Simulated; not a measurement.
# Ge2Al2Y3, PBEsol: a self-consistent calculation at fixed positions

Program: an electronic-structure code (development build), plane waves with its own PAW datasets. The cell is a known structure type with other elements put in, then strained and with its atoms displaced. It was generated, and needn't be a real material.

## Input

Lengths are in Å, energies in eV and positions fractional. Keys for the starting density, mixing and convergence are left out.

```yaml
crystal:
  lattice:
    - [0.027568, 0.05144, 4.726664]
    - [4.228448, -0.095087, 0.024897]
    - [1.889663, 9.32278, -2.247904]
  atoms:
    - { symbol: Ge, position: [0.359839, 0.630561, 0.717862] }
    - { symbol: Ge, position: [0.635246, 0.36923, 0.27712] }
    - { symbol: Al, position: [0.452436, 0.053257, 0.874546] }
    - { symbol: Al, position: [0.566267, 0.959619, 0.128715] }
    - { symbol: "Y", position: [0.018131, 0.501625, 0.005308] }
    - { symbol: "Y", position: [0.17612, 0.81776, 0.358962] }
    - { symbol: "Y", position: [0.803025, 0.168921, 0.633729] }
kpoints:
  mp_grid: { grid: [4, 4, 2], shift: [0.0, 0.0, 0.5] }
magnetization:
  spin_polarized: false
scf:
  occupations: { method: fermi_dirac, width: 0.0104 }
  lower_state_search: "off"
hamiltonian:
  pseudopotentials: { kind: paw }
  xc: pbesol
basis:
  ecutwfc: 420
```

## Result

- Free energy: -20944.6380 eV per cell, -2992.0911 eV per atom (its zero depends on the PAW datasets)
- Energy extrapolated to zero smearing: -20944.6355 eV per cell
- Valence electrons: 67
- k-points at the start of the run: 16
- Spin: not polarised

Electrons near each atom are the smooth valence density's integral over a sphere (radii in Å: Ge 1.40, Al 1.40, Y 1.40). The spheres may overlap, only waves up to 11 Å⁻¹ are summed, and the values aren't ionic charges.

| Atom | Electrons |
|---|---|
| Ge 1 | 12.89 |
| Ge 2 | 12.94 |
| Al 3 | 2.18 |
| Al 4 | 2.24 |
| Y 5 | 8.71 |
| Y 6 | 8.71 |
| Y 7 | 8.69 |

Long-wave Fourier components of the smooth valence density, as its integral over the cell times exp(-iG·r), in electrons:

| h k l | d, Å | Re | Im |
|---|---|---|---|
| 0 0 1 | 9.387 | -4.34 | -0.75 |
| 0 0 2 | 4.694 | -16.8 | -1.33 |
| 1 0 0 | 4.607 | -4.60 | -0.55 |
| 1 0 -1 | 4.559 | -3.08 | -0.18 |
| 0 1 0 | 4.162 | -13.6 | 0.23 |
| 0 1 1 | 4.083 | -12.6 | 0.31 |
| 1 0 1 | 3.812 | 12.1 | -1.45 |
| 1 0 -2 | 3.732 | 12.4 | -0.85 |
| 0 1 -1 | 3.577 | 0.74 | -0.68 |
| 0 1 2 | 3.431 | 2.08 | 0.03 |
| 1 1 0 | 3.169 | 24.2 | 2.33 |
| 1 -1 -1 | 3.130 | 24.1 | 0.39 |
| 0 0 3 | 3.129 | 24.3 | 0.61 |
| 1 1 -1 | 3.020 | -14.9 | 0.04 |

This state isn't known to be the ground state.
